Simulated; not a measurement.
# S8Tl5Cs, PBEsol: a self-consistent calculation at fixed positions

Program: an electronic-structure code (development build), plane waves with its own PAW datasets. The cell is a known structure type with other elements put in, at an estimated volume. It was generated, and needn't be a real material.

## Input

Lengths are in Å, energies in eV and positions fractional. Keys for the starting density, mixing and convergence are left out.

```yaml
crystal:
  lattice:
    - [0.0, 3.791433, 0.0]
    - [9.804203, -1.895716, 0.0]
    - [2.412354, 0.0, -9.247933]
  atoms:
    - { symbol: S, position: [0.2406, 0.4812, 0.8409] }
    - { symbol: S, position: [0.7594, 0.5188, 0.1591] }
    - { symbol: Tl, position: [0.0, 0.0, 0.0] }
    - { symbol: Tl, position: [0.2947, 0.5894, 0.3356] }
    - { symbol: Tl, position: [0.7053, 0.4106, 0.6644] }
    - { symbol: S, position: [0.5749, 0.1498, 0.8441] }
    - { symbol: S, position: [0.4251, 0.8502, 0.1559] }
    - { symbol: Tl, position: [0.3408, 0.6816, 0.9839] }
    - { symbol: Tl, position: [0.6592, 0.3184, 0.0161] }
    - { symbol: Cs, position: [0.5, 0.0, 0.5] }
    - { symbol: S, position: [0.1712, 0.3424, 0.5111] }
    - { symbol: S, position: [0.8288, 0.6576, 0.4889] }
    - { symbol: S, position: [0.0885, 0.177, 0.166] }
    - { symbol: S, position: [0.9115, 0.823, 0.834] }
kpoints:
  mp_grid: { grid: [5, 2, 2], shift: [0.5, 0.5, 0.5] }
magnetization:
  spin_polarized: false
scf:
  occupations: { method: fermi_dirac, width: 0.0513 }
  lower_state_search: "off"
hamiltonian:
  pseudopotentials: { kind: paw }
  xc: pbesol
basis:
  ecutwfc: 420
```

## Result

- Free energy: -69145.8052 eV per cell, -4938.9861 eV per atom (its zero depends on the PAW datasets)
- Energy extrapolated to zero smearing: -69145.8051 eV per cell
- Valence electrons: 122
- k-points at the start of the run: 10
- Spin: not polarised

Electrons near each atom are the smooth valence density's integral over a sphere (radii in Å: S 1.32, Tl 1.40, Cs 1.40). The spheres may overlap, only waves up to 11 Å⁻¹ are summed, and the values aren't ionic charges.

| Atom | Electrons |
|---|---|
| S 1 | 5.27 |
| S 2 | 5.27 |
| Tl 3 | 11.37 |
| Tl 4 | 11.34 |
| Tl 5 | 11.34 |
| S 6 | 5.31 |
| S 7 | 5.31 |
| Tl 8 | 11.35 |
| Tl 9 | 11.35 |
| Cs 10 | 6.67 |
| S 11 | 5.27 |
| S 12 | 5.27 |
| S 13 | 5.29 |
| S 14 | 5.29 |

Long-wave Fourier components of the smooth valence density, as its integral over the cell times exp(-iG·r), in electrons:

| h k l | d, Å | Re | Im |
|---|---|---|---|
| 0 1 0 | 9.487 | -16.1 | 0.00 |
| 0 0 1 | 9.248 | 22.4 | 0.00 |
| 0 1 1 | 7.658 | 19.6 | 0.00 |
| 0 1 -1 | 5.918 | 1.94 | 0.00 |
| 0 2 0 | 4.743 | 7.79 | 0.00 |
| 0 2 1 | 4.734 | -23.7 | 0.00 |
| 0 1 2 | 4.644 | -2.96 | 0.00 |
| 0 0 2 | 4.624 | 22.1 | 0.00 |
| 0 2 -1 | 3.845 | 5.53 | 0.00 |
| 0 2 2 | 3.829 | 12.6 | 0.00 |
| 0 1 -2 | 3.796 | 19.8 | 0.00 |
| 1 0 0 | 3.718 | -5.96 | 0.00 |
| 1 -1 0 | 3.718 | -5.96 | 0.00 |
| 1 0 1 | 3.510 | -9.09 | 0.00 |

This state isn't known to be the ground state.
